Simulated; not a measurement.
# Br4N2C8, PBE: a self-consistent calculation at fixed positions

Program: an electronic-structure code (development build), plane waves with its own PAW datasets. The cell is disordered. It was generated, and needn't be a real material.

## Input

Lengths are in Å, energies in eV and positions fractional. Keys for the starting density, mixing and convergence are left out.

```yaml
crystal:
  lattice:
    - [6.561415, -0.130897, 0.150045]
    - [-0.811149, 6.469823, 0.139683]
    - [-1.408676, -0.184097, 6.875008]
  atoms:
    - { symbol: Br, position: [0.29938, 0.036568, 0.558816] }
    - { symbol: Br, position: [0.855892, 0.19926, 0.535899] }
    - { symbol: Br, position: [0.115918, 0.369761, 0.036415] }
    - { symbol: Br, position: [0.740033, 0.608363, 0.125004] }
    - { symbol: "N", position: [0.897178, 0.643717, 0.550037] }
    - { symbol: "N", position: [0.218826, 0.494045, 0.678029] }
    - { symbol: C, position: [0.692582, 0.906131, 0.809052] }
    - { symbol: C, position: [0.533033, 0.45044, 0.542278] }
    - { symbol: C, position: [0.07795, 0.94371, 0.142512] }
    - { symbol: C, position: [0.585252, 0.815957, 0.412672] }
    - { symbol: C, position: [0.195948, 0.650007, 0.354382] }
    - { symbol: C, position: [0.397068, 0.884302, 0.003774] }
    - { symbol: C, position: [0.480587, 0.293282, 0.884014] }
    - { symbol: C, position: [0.741373, 0.117625, 0.121607] }
kpoints:
  mp_grid: { grid: [3, 3, 3], shift: [0.0, 0.5, 0.5] }
magnetization:
  spin_polarized: false
scf:
  occupations: { method: fermi_dirac }
  lower_state_search: "off"
hamiltonian:
  pseudopotentials: { kind: paw }
  xc: pbe
basis:
  ecutwfc: 420
```

## Result

- Free energy: -13849.7142 eV per cell, -989.2653 eV per atom (its zero depends on the PAW datasets)
- Energy extrapolated to zero smearing: -13849.4864 eV per cell
- Valence electrons: 70
- k-points at the start of the run: 14
- Spin: not polarised

Electrons near each atom are the smooth valence density's integral over a sphere (radii in Å: Br 1.40, N 1.02, C 1.06). The spheres may overlap, only waves up to 11 Å⁻¹ are summed, and the values aren't ionic charges.

| Atom | Electrons |
|---|---|
| Br 1 | 5.77 |
| Br 2 | 5.74 |
| Br 3 | 5.77 |
| Br 4 | 5.76 |
| N 5 | 4.06 |
| N 6 | 4.07 |
| C 7 | 2.83 |
| C 8 | 2.83 |
| C 9 | 2.84 |
| C 10 | 2.85 |
| C 11 | 2.84 |
| C 12 | 2.84 |
| C 13 | 2.84 |
| C 14 | 2.86 |

Long-wave Fourier components of the smooth valence density, as its integral over the cell times exp(-iG·r), in electrons:

| h k l | d, Å | Re | Im |
|---|---|---|---|
| 0 0 1 | 6.909 | -4.11 | 0.22 |
| 0 1 0 | 6.454 | -1.98 | 0.74 |
| 1 0 0 | 6.394 | 0.53 | 0.98 |
| 1 0 -1 | 5.170 | -4.22 | 4.33 |
| 1 -1 0 | 4.905 | -1.93 | 3.13 |
| 0 1 -1 | 4.730 | -3.87 | -1.01 |
| 0 1 1 | 4.703 | 6.65 | -3.38 |
| 1 0 1 | 4.327 | 2.27 | -3.29 |
| 1 -1 -1 | 4.273 | 3.39 | 1.89 |
| 1 1 0 | 4.250 | -5.52 | 0.14 |
| 1 1 -1 | 3.833 | 2.54 | 3.74 |
| 1 -1 1 | 3.773 | 0.29 | 2.85 |
| 0 0 2 | 3.454 | 12.5 | -11.3 |
| 1 1 1 | 3.439 | -7.62 | -3.35 |

This state isn't known to be the ground state.
